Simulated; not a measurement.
# BaIrMnTeO6, a composed functional: a self-consistent calculation at fixed positions

Program: an electronic-structure code (development build), plane waves with its own PAW datasets. The cell is a crystal's, with a point defect. It was generated, and needn't be a real material.

## Input

Lengths are in Å, energies in eV and positions fractional. Keys for the starting density, mixing and convergence are left out.

```yaml
crystal:
  lattice:
    - [-0.022117, 3.819034, 3.798898]
    - [3.786134, -0.028269, 3.80505]
    - [3.795332, 3.834384, -0.037468]
  atoms:
    - { symbol: Ba, position: [0.219417, 0.256581, 0.260966] }
    - { symbol: Ir, position: [0.758025, 0.75317, 0.744139] }
    - { symbol: Mn, position: [0.980407, 0.992723, 0.011922] }
    - { symbol: Te, position: [0.506045, 0.508972, 0.495425] }
    - { symbol: O, position: [0.749771, 0.274719, 0.248081] }
    - { symbol: O, position: [0.26818, 0.745934, 0.274642] }
    - { symbol: O, position: [0.268084, 0.723854, 0.737094] }
    - { symbol: O, position: [0.712994, 0.287468, 0.753635] }
    - { symbol: O, position: [0.266114, 0.269309, 0.748347] }
    - { symbol: O, position: [0.721378, 0.75864, 0.277288] }
kpoints:
  mp_grid: { grid: [4, 4, 4], shift: [0.5, 0.0, 0.5] }
magnetization:
  spin_polarized: false
scf:
  occupations: { method: fermi_dirac, width: 0.0219 }
  lower_state_search: "off"
hamiltonian:
  pseudopotentials: { kind: paw }
  xc: { exchange: r2scan, correlation: pbesol }
total_charge: -2
basis:
  ecutwfc: 500
```

## Result

- Free energy: -32228.4166 eV per cell, -3222.8417 eV per atom (its zero depends on the PAW datasets)
- Energy extrapolated to zero smearing: -32228.4072 eV per cell
- Valence electrons: 96
- k-points at the start of the run: 32
- Spin: not polarised

Electrons near each atom are the smooth valence density's integral over a sphere (radii in Å: Ba 1.40, Ir 1.40, Mn 1.40, Te 1.40, O 0.95). The spheres may overlap, only waves up to 11 Å⁻¹ are summed, and the values aren't ionic charges.

| Atom | Electrons |
|---|---|
| Ba 1 | 7.66 |
| Ir 2 | 15.89 |
| Mn 3 | 15.23 |
| Te 4 | 17.26 |
| O 5 | 5.97 |
| O 6 | 6.02 |
| O 7 | 6.06 |
| O 8 | 6.00 |
| O 9 | 5.94 |
| O 10 | 6.05 |

Long-wave Fourier components of the smooth valence density, as its integral over the cell times exp(-iG·r), in electrons:

| h k l | d, Å | Re | Im |
|---|---|---|---|
| 0 0 1 | 4.436 | -2.32 | 6.35 |
| 0 1 0 | 4.421 | -2.75 | 8.86 |
| 1 0 0 | 4.412 | -1.61 | 9.34 |
| 1 1 1 | 4.378 | -3.79 | -5.23 |
| 1 0 1 | 3.841 | 15.9 | -0.20 |
| 1 1 0 | 3.820 | 15.6 | 0.59 |
| 0 1 1 | 3.802 | 15.4 | -4.45 |
| 0 1 -1 | 2.724 | 21.7 | -0.12 |
| 1 -1 0 | 2.707 | 22.0 | 1.55 |
| 1 0 -1 | 2.706 | 21.4 | 2.43 |
| 1 1 2 | 2.697 | 21.8 | -0.30 |
| 2 1 1 | 2.693 | 21.7 | 2.07 |
| 1 2 1 | 2.684 | 21.6 | -0.21 |
| 1 -1 1 | 2.320 | 3.28 | 5.60 |

This state isn't known to be the ground state.
